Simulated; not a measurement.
# Ru4Cd2, r2SCAN with spin-orbit coupling: a self-consistent calculation at fixed positions

Program: an electronic-structure code (development build), plane waves with its own PAW datasets. The cell is a known structure type with other elements put in, at an estimated volume. It was generated, and needn't be a real material.

## Input

Lengths are in Å, energies in eV and positions fractional. Keys for the starting density, mixing and convergence are left out.

```yaml
crystal:
  lattice:
    - [0.0, 3.643513, 3.643513]
    - [3.643513, 0.0, 3.643513]
    - [3.643513, 3.643513, 0.0]
  atoms:
    - { symbol: Ru, position: [0.625, 0.625, 0.625] }
    - { symbol: Ru, position: [0.125, 0.625, 0.625] }
    - { symbol: Ru, position: [0.625, 0.625, 0.125] }
    - { symbol: Ru, position: [0.625, 0.125, 0.625] }
    - { symbol: Cd, position: [0.0, 0.0, 0.0] }
    - { symbol: Cd, position: [0.25, 0.25, 0.25] }
kpoints:
  mp_grid: { grid: [4, 4, 4], shift: [0.0, 0.0, 0.0] }
magnetization:
  noncollinear: true
  spin_orbit: true
scf:
  occupations: { method: fermi_dirac, width: 0.0455 }
hamiltonian:
  pseudopotentials: { kind: paw_fr }
  xc: r2scan
basis:
  ecutwfc: 500
```

## Result

- Free energy: -40054.3252 eV per cell, -6675.7209 eV per atom (its zero depends on the PAW datasets)
- Energy extrapolated to zero smearing: -40054.2865 eV per cell
- Valence electrons: 104
- k-points at the start of the run: 8
- Spin: spinor wavefunctions, with every site's spin moment under 0.01 μB

Electrons near each atom are the smooth valence density's integral over a sphere (radii in Å: Ru 1.40, Cd 1.40). The spheres may overlap, only waves up to 11 Å⁻¹ are summed, and the values aren't ionic charges.

| Atom | Electrons |
|---|---|
| Ru 1 | 15.34 |
| Ru 2 | 15.34 |
| Ru 3 | 15.34 |
| Ru 4 | 15.34 |
| Cd 5 | 18.80 |
| Cd 6 | 18.80 |

Long-wave Fourier components of the smooth valence density, as its integral over the cell times exp(-iG·r), in electrons:

| h k l | d, Å | Re | Im |
|---|---|---|---|
| 0 0 1 | 4.207 | -1.17 | 1.17 |
| 0 1 0 | 4.207 | -1.17 | 1.17 |
| 1 0 0 | 4.207 | -1.17 | 1.17 |
| 1 1 1 | 4.207 | -1.17 | -1.17 |
| 1 2 1 | 2.576 | 23.9 | 0.00 |
| 2 1 1 | 2.576 | 23.9 | 0.00 |
| 0 1 -1 | 2.576 | 23.9 | 0.00 |
| 1 0 -1 | 2.576 | 23.9 | 0.00 |
| 1 1 2 | 2.576 | 23.9 | 0.00 |
| 1 -1 0 | 2.576 | 23.9 | 0.00 |
| 1 2 2 | 2.197 | 19.8 | -19.8 |
| 2 1 2 | 2.197 | 19.8 | -19.8 |
| 0 2 1 | 2.197 | 19.8 | 19.8 |
| 2 0 1 | 2.197 | 19.8 | 19.8 |

A later search on this cell and these settings reached a state 53 meV per atom lower, so the state above isn't the ground state.
